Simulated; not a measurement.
# La3In, LDA: a self-consistent calculation at fixed positions

Program: an electronic-structure code (development build), plane waves with its own PAW datasets. The cell is a known structure type with other elements put in, at an estimated volume, with no exact symmetry. It was generated, and needn't be a real material.

## Input

Lengths are in Å, energies in eV and positions fractional. Keys for the starting density, mixing and convergence are left out.

```yaml
crystal:
  lattice:
    - [5.01195174, 0.04901176, 0.00016314]
    - [0.04901176, 5.00410508, -0.02284861]
    - [0.00016314, -0.02284861, 4.95444971]
  atoms:
    - { symbol: La, position: [0.963531, 0.489332, 0.53497] }
    - { symbol: La, position: [0.481238, 0.98159, 0.490577] }
    - { symbol: La, position: [0.483001, 0.462442, 0.971124] }
    - { symbol: In, position: [0.015746, 0.984528, 0.042565] }
kpoints:
  mp_grid: { grid: [4, 4, 4], shift: [0.0, 0.5, 0.0] }
magnetization:
  spin_polarized: false
scf:
  occupations: { method: fermi_dirac, width: 0.0368 }
  lower_state_search: "off"
hamiltonian:
  pseudopotentials: { kind: paw }
  xc: lda
basis:
  ecutwfc: 420
```

## Result

- Free energy: -23686.7442 eV per cell, -5921.6861 eV per atom (its zero depends on the PAW datasets)
- Energy extrapolated to zero smearing: -23686.7300 eV per cell
- Valence electrons: 46
- k-points at the start of the run: 32
- Spin: not polarised

Electrons near each atom are the smooth valence density's integral over a sphere (radii in Å: La 1.40, In 1.40). The spheres may overlap, only waves up to 11 Å⁻¹ are summed, and the values aren't ionic charges.

| Atom | Electrons |
|---|---|
| La 1 | 8.33 |
| La 2 | 8.33 |
| La 3 | 8.34 |
| In 4 | 11.55 |

Long-wave Fourier components of the smooth valence density, as its integral over the cell times exp(-iG·r), in electrons:

| h k l | d, Å | Re | Im |
|---|---|---|---|
| 1 0 0 | 5.011 | 2.99 | -1.03 |
| 0 1 0 | 5.003 | 3.27 | -0.35 |
| 0 0 1 | 4.954 | 2.85 | -0.28 |
| 1 1 0 | 3.576 | 3.64 | -0.99 |
| 0 1 -1 | 3.537 | 2.81 | 3.99 |
| 1 0 1 | 3.523 | 3.14 | -3.71 |
| 1 0 -1 | 3.523 | 3.98 | -0.06 |
| 1 -1 0 | 3.506 | 3.46 | -3.16 |
| 0 1 1 | 3.504 | 3.92 | -5.15 |
| 1 1 -1 | 2.908 | 17.7 | 5.02 |
| 1 1 1 | 2.891 | 17.5 | 1.27 |
| 1 -1 1 | 2.871 | 17.4 | -3.02 |
| 1 -1 -1 | 2.853 | 17.5 | 0.54 |
| 2 0 0 | 2.506 | 14.0 | 1.20 |

This state isn't known to be the ground state.
